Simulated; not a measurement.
# AuOK3, B3LYP: a self-consistent calculation at fixed positions

Program: an electronic-structure code (development build), plane waves with its own PAW datasets. The cell matches entry 1510209 of the Crystallography Open Database, at 1.031 times its volume per atom.

## Input

Lengths are in Å, energies in eV and positions fractional. Keys for the starting density, mixing and convergence are left out.

```yaml
crystal:
  lattice:
    - [5.293312, 0.0, 0.0]
    - [0.0, 5.293312, 0.0]
    - [0.0, 0.0, 5.293312]
  atoms:
    - { symbol: Au, position: [0.0, 0.0, 0.0] }
    - { symbol: O, position: [0.5, 0.5, 0.5] }
    - { symbol: K, position: [0.5, 0.5, 0.0] }
    - { symbol: K, position: [0.0, 0.5, 0.5] }
    - { symbol: K, position: [0.5, 0.0, 0.5] }
kpoints:
  mp_grid: { grid: [2, 2, 2], shift: [0, 0, 0] }
magnetization:
  spin_polarized: false
scf:
  occupations: { method: gaussian, width: 0.1776 }
hamiltonian:
  pseudopotentials: { kind: paw }
  xc: b3lyp
basis:
  ecutwfc: 420
```

## Result

The hybrid ran on the mesh above. Its free energy and density were then corrected to a 4×4×4 mesh, by adding the change that a BLYP run showed between the two meshes.

- Free energy: -18366.8465 eV per cell, -3673.3693 eV per atom (its zero depends on the PAW datasets)
- Valence electrons: 52
- k-points at the start of the run: 4
- Spin: not polarised

Electrons near each atom are the smooth valence density's integral over a sphere (radii in Å: Au 1.40, O 0.95, K 1.40). The spheres may overlap, only waves up to 11 Å⁻¹ are summed, and the values aren't ionic charges.

| Atom | Electrons |
|---|---|
| Au 1 | 17.79 |
| O 2 | 5.57 |
| K 3 | 7.87 |
| K 4 | 7.87 |
| K 5 | 7.87 |

Long-wave Fourier components of the smooth valence density, as its integral over the cell times exp(-iG·r), in electrons:

| h k l | d, Å | Re | Im |
|---|---|---|---|
| 0 0 1 | 5.293 | 3.12 | 0.00 |
| 0 1 0 | 5.293 | 3.12 | 0.00 |
| 1 0 0 | 5.293 | 3.12 | 0.00 |
| 0 1 1 | 3.743 | 13.3 | 0.00 |
| 0 1 -1 | 3.743 | 13.3 | 0.00 |
| 1 0 1 | 3.743 | 13.3 | 0.00 |
| 1 0 -1 | 3.743 | 13.3 | 0.00 |
| 1 1 0 | 3.743 | 13.3 | 0.00 |
| 1 -1 0 | 3.743 | 13.3 | 0.00 |
| 1 1 1 | 3.056 | 22.8 | 0.00 |
| 1 1 -1 | 3.056 | 22.8 | 0.00 |
| 1 -1 1 | 3.056 | 22.8 | 0.00 |
| 1 -1 -1 | 3.056 | 22.8 | 0.00 |
| 0 0 2 | 2.647 | 28.0 | 0.00 |

This state isn't known to be the ground state.
